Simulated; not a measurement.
# N8, PBE: a self-consistent calculation at fixed positions

Program: an electronic-structure code (development build), plane waves with its own PAW datasets. The cell is strained, with displaced atoms. It was generated, and needn't be a real material.

## Input

Lengths are in Å, energies in eV and positions fractional. Keys for the starting density, mixing and convergence are left out.

```yaml
crystal:
  lattice:
    - [5.76205381, 0.06492579, 0.06755953]
    - [0.06492579, 5.71146851, 0.0192066]
    - [0.06755953, 0.0192066, 5.63126677]
  atoms:
    - { symbol: "N", position: [0.03839925, 0.05667316, 0.06111614] }
    - { symbol: "N", position: [0.44905577, 0.95327577, 0.55057368] }
    - { symbol: "N", position: [0.55159096, 0.45136001, 0.9456019] }
    - { symbol: "N", position: [0.92438595, 0.54971061, 0.44157205] }
    - { symbol: "N", position: [0.9432434, 0.9442444, 0.95840221] }
    - { symbol: "N", position: [0.52962794, 0.05139551, 0.44585685] }
    - { symbol: "N", position: [0.4375288, 0.54754409, 0.02134832] }
    - { symbol: "N", position: [0.07122779, 0.44316771, 0.55440158] }
kpoints:
  mp_grid: { grid: [3, 3, 3], shift: [0.0, 0.5, 0.5] }
magnetization:
  spin_polarized: false
scf:
  occupations: { method: fermi_dirac }
  lower_state_search: "off"
hamiltonian:
  pseudopotentials: { kind: paw }
  xc: pbe
basis:
  ecutwfc: 420
```

## Result

- Free energy: -3065.3811 eV per cell, -383.1726 eV per atom (its zero depends on the PAW datasets)
- Energy extrapolated to zero smearing: -3065.3811 eV per cell
- Valence electrons: 40
- k-points at the start of the run: 14
- Spin: not polarised

Electrons near each atom are the smooth valence density's integral over a sphere (radii in Å: N 1.02). The spheres may overlap, only waves up to 11 Å⁻¹ are summed, and the values aren't ionic charges.

| Atom | Electrons |
|---|---|
| N 1 | 5.76 |
| N 2 | 6.22 |
| N 3 | 6.18 |
| N 4 | 5.10 |
| N 5 | 5.76 |
| N 6 | 6.22 |
| N 7 | 6.18 |
| N 8 | 5.10 |

Long-wave Fourier components of the smooth valence density, as its integral over the cell times exp(-iG·r), in electrons:

| h k l | d, Å | Re | Im |
|---|---|---|---|
| 1 0 0 | 5.760 | -0.55 | -0.26 |
| 0 1 0 | 5.710 | -0.05 | -0.36 |
| 0 0 1 | 5.630 | 0.32 | 0.18 |
| 1 1 0 | 4.102 | -0.26 | 0.01 |
| 1 0 1 | 4.074 | 1.15 | -0.63 |
| 0 1 1 | 4.022 | -0.80 | -0.79 |
| 1 -1 0 | 4.010 | 0.67 | 0.06 |
| 0 1 -1 | 3.996 | -0.28 | 1.46 |
| 1 0 -1 | 3.979 | 0.15 | 1.72 |
| 1 1 1 | 3.349 | 23.8 | 1.71 |
| 1 -1 1 | 3.285 | 22.2 | 1.46 |
| 1 1 -1 | 3.282 | 24.2 | 0.65 |
| 1 -1 -1 | 3.248 | 23.3 | 0.82 |
| 2 0 0 | 2.880 | 18.9 | 1.75 |

This state isn't known to be the ground state.
